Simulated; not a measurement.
# Cu4Zn2Si2S8, a composed functional: a self-consistent calculation at fixed positions

Program: an electronic-structure code (development build), plane waves with its own PAW datasets. The cell is strained, with displaced atoms. It was generated, and needn't be a real material.

## Input

Lengths are in Å, energies in eV and positions fractional. Keys for the starting density, mixing and convergence are left out.

```yaml
crystal:
  lattice:
    - [7.38136, -0.218626, -0.06287]
    - [-0.188134, 6.30075, -0.149428]
    - [-0.051898, -0.143342, 6.149797]
  atoms:
    - { symbol: Cu, position: [0.236849, 0.17394, 0.322446] }
    - { symbol: Cu, position: [0.257513, 0.833667, 0.844541] }
    - { symbol: Cu, position: [0.762561, 0.165342, 0.336677] }
    - { symbol: Cu, position: [0.758036, 0.837452, 0.823796] }
    - { symbol: Zn, position: [0.01052, 0.351218, 0.834517] }
    - { symbol: Zn, position: [0.505457, 0.668701, 0.33882] }
    - { symbol: Si, position: [0.997221, 0.680551, 0.33461] }
    - { symbol: Si, position: [0.500758, 0.317402, 0.845385] }
    - { symbol: S, position: [0.015296, 0.367549, 0.455959] }
    - { symbol: S, position: [0.501748, 0.645016, 0.960603] }
    - { symbol: S, position: [0.009859, 0.675846, 0.995442] }
    - { symbol: S, position: [0.500673, 0.320905, 0.491209] }
    - { symbol: S, position: [0.251789, 0.179028, 0.955248] }
    - { symbol: S, position: [0.233999, 0.820511, 0.44817] }
    - { symbol: S, position: [0.7419, 0.185396, 0.976191] }
    - { symbol: S, position: [0.760717, 0.834498, 0.434086] }
kpoints:
  mp_grid: { grid: [3, 3, 3], shift: [0.5, 0.0, 0.5] }
magnetization:
  spin_polarized: false
scf:
  occupations: { method: fermi_dirac, width: 0.0119 }
  lower_state_search: "off"
hamiltonian:
  pseudopotentials: { kind: paw }
  xc: { exchange: rpbe, correlation: vwn5 }
total_charge: 2
basis:
  ecutwfc: 420
```

## Result

- Free energy: -42075.7392 eV per cell, -2629.7337 eV per atom (its zero depends on the PAW datasets)
- Energy extrapolated to zero smearing: -42075.7349 eV per cell
- Valence electrons: 154
- k-points at the start of the run: 14
- Spin: not polarised

Electrons near each atom are the smooth valence density's integral over a sphere (radii in Å: Cu 1.40, Zn 1.40, Si 1.40, S 1.32). The spheres may overlap, only waves up to 11 Å⁻¹ are summed, and the values aren't ionic charges.

| Atom | Electrons |
|---|---|
| Cu 1 | 18.65 |
| Cu 2 | 18.60 |
| Cu 3 | 18.76 |
| Cu 4 | 18.44 |
| Zn 5 | 11.49 |
| Zn 6 | 11.47 |
| Si 7 | 4.24 |
| Si 8 | 3.90 |
| S 9 | 5.56 |
| S 10 | 5.51 |
| S 11 | 5.63 |
| S 12 | 5.48 |
| S 13 | 5.62 |
| S 14 | 5.62 |
| S 15 | 5.54 |
| S 16 | 5.67 |

Long-wave Fourier components of the smooth valence density, as its integral over the cell times exp(-iG·r), in electrons:

| h k l | d, Å | Re | Im |
|---|---|---|---|
| 1 0 0 | 7.371 | 3.46 | -1.03 |
| 0 1 0 | 6.287 | 19.1 | 0.10 |
| 0 0 1 | 6.144 | 1.25 | -2.22 |
| 1 -1 0 | 4.932 | 1.12 | 15.0 |
| 1 0 -1 | 4.764 | 6.17 | -12.3 |
| 1 0 1 | 4.676 | 5.89 | 5.68 |
| 1 1 0 | 4.647 | -0.73 | -11.2 |
| 0 1 -1 | 4.503 | 30.5 | 17.9 |
| 0 1 1 | 4.293 | -30.0 | 16.2 |
| 1 -1 1 | 3.893 | -3.35 | -10.4 |
| 1 -1 -1 | 3.800 | -6.97 | 4.51 |
| 1 1 -1 | 3.794 | -0.64 | 6.80 |
| 2 0 0 | 3.685 | -41.1 | -0.62 |
| 1 1 1 | 3.625 | -5.87 | -8.36 |

This state isn't known to be the ground state.
